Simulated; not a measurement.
# Cr2O2Br2C, a composed functional: a self-consistent calculation at fixed positions

Program: an electronic-structure code (development build), plane waves with its own PAW datasets. The cell is a crystal's, with a point defect. It was generated, and needn't be a real material.

## Input

Lengths are in Å, energies in eV and positions fractional. Keys for the starting density, mixing and convergence are left out.

```yaml
crystal:
  lattice:
    - [4.024968, -0.000814, 0.041211]
    - [-0.000681, 3.330521, -0.021697]
    - [0.089185, -0.056122, 8.472454]
  atoms:
    - { symbol: Cr, position: [0.201321, 0.240969, 0.086128] }
    - { symbol: Cr, position: [0.734627, 0.709153, 0.904875] }
    - { symbol: O, position: [0.272948, 0.774665, 0.976409] }
    - { symbol: O, position: [0.704831, 0.22617, 0.040688] }
    - { symbol: Br, position: [0.287924, 0.811077, 0.341398] }
    - { symbol: Br, position: [0.801371, 0.321598, 0.691934] }
    - { symbol: C, position: [0.758278, 0.017189, 0.398295] }
kpoints:
  mp_grid: { grid: [5, 5, 2], shift: [0.0, 0.5, 0.5] }
magnetization:
  spin_polarized: false
scf:
  occupations: { method: gaussian, width: 0.031 }
  lower_state_search: "off"
hamiltonian:
  pseudopotentials: { kind: paw }
  xc: { exchange: pbe, correlation: vwn5 }
basis:
  ecutwfc: 420
```

## Result

- Free energy: -13853.3440 eV per cell, -1979.0491 eV per atom (its zero depends on the PAW datasets)
- Energy extrapolated to zero smearing: -13853.3392 eV per cell
- Valence electrons: 58
- k-points at the start of the run: 25
- Spin: not polarised

Electrons near each atom are the smooth valence density's integral over a sphere (radii in Å: Cr 1.40, O 0.95, Br 1.40, C 1.06). The spheres may overlap, only waves up to 11 Å⁻¹ are summed, and the values aren't ionic charges.

| Atom | Electrons |
|---|---|
| Cr 1 | 13.82 |
| Cr 2 | 13.78 |
| O 3 | 5.76 |
| O 4 | 5.72 |
| Br 5 | 6.18 |
| Br 6 | 6.23 |
| C 7 | 3.26 |

Long-wave Fourier components of the smooth valence density, as its integral over the cell times exp(-iG·r), in electrons:

| h k l | d, Å | Re | Im |
|---|---|---|---|
| 0 0 1 | 8.471 | 24.8 | -1.56 |
| 0 0 2 | 4.235 | 14.5 | 3.38 |
| 1 0 0 | 4.024 | 0.57 | 3.26 |
| 1 0 1 | 3.664 | -14.2 | -1.79 |
| 1 0 -1 | 3.606 | 13.4 | -1.49 |
| 0 1 0 | 3.330 | 1.65 | -0.69 |
| 0 1 -1 | 3.113 | 5.11 | 4.54 |
| 0 1 1 | 3.086 | -9.37 | -6.04 |
| 1 0 2 | 2.948 | -12.0 | -5.35 |
| 1 0 -2 | 2.888 | 9.87 | 2.34 |
| 0 0 3 | 2.824 | 9.94 | -4.85 |
| 0 1 -2 | 2.635 | 22.7 | -0.51 |
| 0 1 2 | 2.601 | -19.5 | 0.41 |
| 1 -1 0 | 2.566 | 4.36 | 1.35 |

This state isn't known to be the ground state.
